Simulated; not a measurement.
# Co4B4Nd2, a composed functional: a self-consistent calculation at fixed positions

Program: an electronic-structure code (development build), plane waves with its own PAW datasets. The cell is strained, with displaced atoms. It was generated, and needn't be a real material.

## Input

Lengths are in Å, energies in eV and positions fractional. Keys for the starting density, mixing and convergence are left out.

```yaml
crystal:
  lattice:
    - [-1.826203, 1.937597, 4.903544]
    - [3.623398, 0.003161, -0.011836]
    - [0.006323, 7.292709, 0.170711]
  atoms:
    - { symbol: Co, position: [0.487014, 0.197428, 0.613062] }
    - { symbol: Co, position: [0.540024, 0.255429, 0.118761] }
    - { symbol: Co, position: [0.505795, 0.797465, 0.880205] }
    - { symbol: Co, position: [0.525095, 0.758506, 0.362287] }
    - { symbol: B, position: [0.757062, 0.392713, 0.317231] }
    - { symbol: B, position: [0.767108, 0.379653, 0.825858] }
    - { symbol: B, position: [0.248502, 0.577803, 0.190779] }
    - { symbol: B, position: [0.285281, 0.65925, 0.688353] }
    - { symbol: Nd, position: [0.03524, 0.010715, 0.997974] }
    - { symbol: Nd, position: [0.019206, 0.955155, 0.481601] }
kpoints:
  mp_grid: { grid: [4, 5, 3], shift: [0.5, 0.0, 0.5] }
magnetization:
  spin_polarized: false
scf:
  occupations: { method: fermi_dirac }
  lower_state_search: standard
hamiltonian:
  pseudopotentials: { kind: paw }
  xc: { exchange: r2scan, correlation: pbe }
basis:
  ecutwfc: 500
```

## Result

- Free energy: -35834.5760 eV per cell, -3583.4576 eV per atom (its zero depends on the PAW datasets)
- Energy extrapolated to zero smearing: -35834.2434 eV per cell
- Valence electrons: 108
- k-points at the start of the run: 30
- Spin: not polarised

Electrons near each atom are the smooth valence density's integral over a sphere (radii in Å: Co 1.39, B 1.15, Nd 1.40). The spheres may overlap, only waves up to 11 Å⁻¹ are summed, and the values aren't ionic charges.

| Atom | Electrons |
|---|---|
| Co 1 | 17.19 |
| Co 2 | 17.12 |
| Co 3 | 17.06 |
| Co 4 | 17.11 |
| B 5 | 2.81 |
| B 6 | 2.70 |
| B 7 | 2.73 |
| B 8 | 2.92 |
| Nd 9 | 11.62 |
| Nd 10 | 11.60 |

Long-wave Fourier components of the smooth valence density, as its integral over the cell times exp(-iG·r), in electrons:

| h k l | d, Å | Re | Im |
|---|---|---|---|
| 0 0 1 | 6.718 | 1.10 | -2.95 |
| 1 0 1 | 4.955 | 4.19 | 1.40 |
| 1 0 0 | 4.851 | -39.7 | 2.01 |
| 1 0 2 | 3.465 | 8.24 | -0.33 |
| 1 -1 0 | 3.402 | 1.83 | -3.65 |
| 0 1 0 | 3.387 | 18.5 | 1.76 |
| 1 0 -1 | 3.360 | -4.65 | 1.61 |
| 0 0 2 | 3.359 | 12.1 | 2.23 |
| 1 -1 1 | 3.212 | -1.80 | -1.86 |
| 0 1 1 | 3.210 | -0.76 | 2.80 |
| 1 -1 -1 | 2.884 | -2.98 | 6.83 |
| 0 1 -1 | 2.867 | -1.42 | -6.84 |
| 2 0 1 | 2.632 | -8.34 | -5.29 |
| 0 1 2 | 2.572 | -30.3 | -1.05 |

This state isn't known to be the ground state.
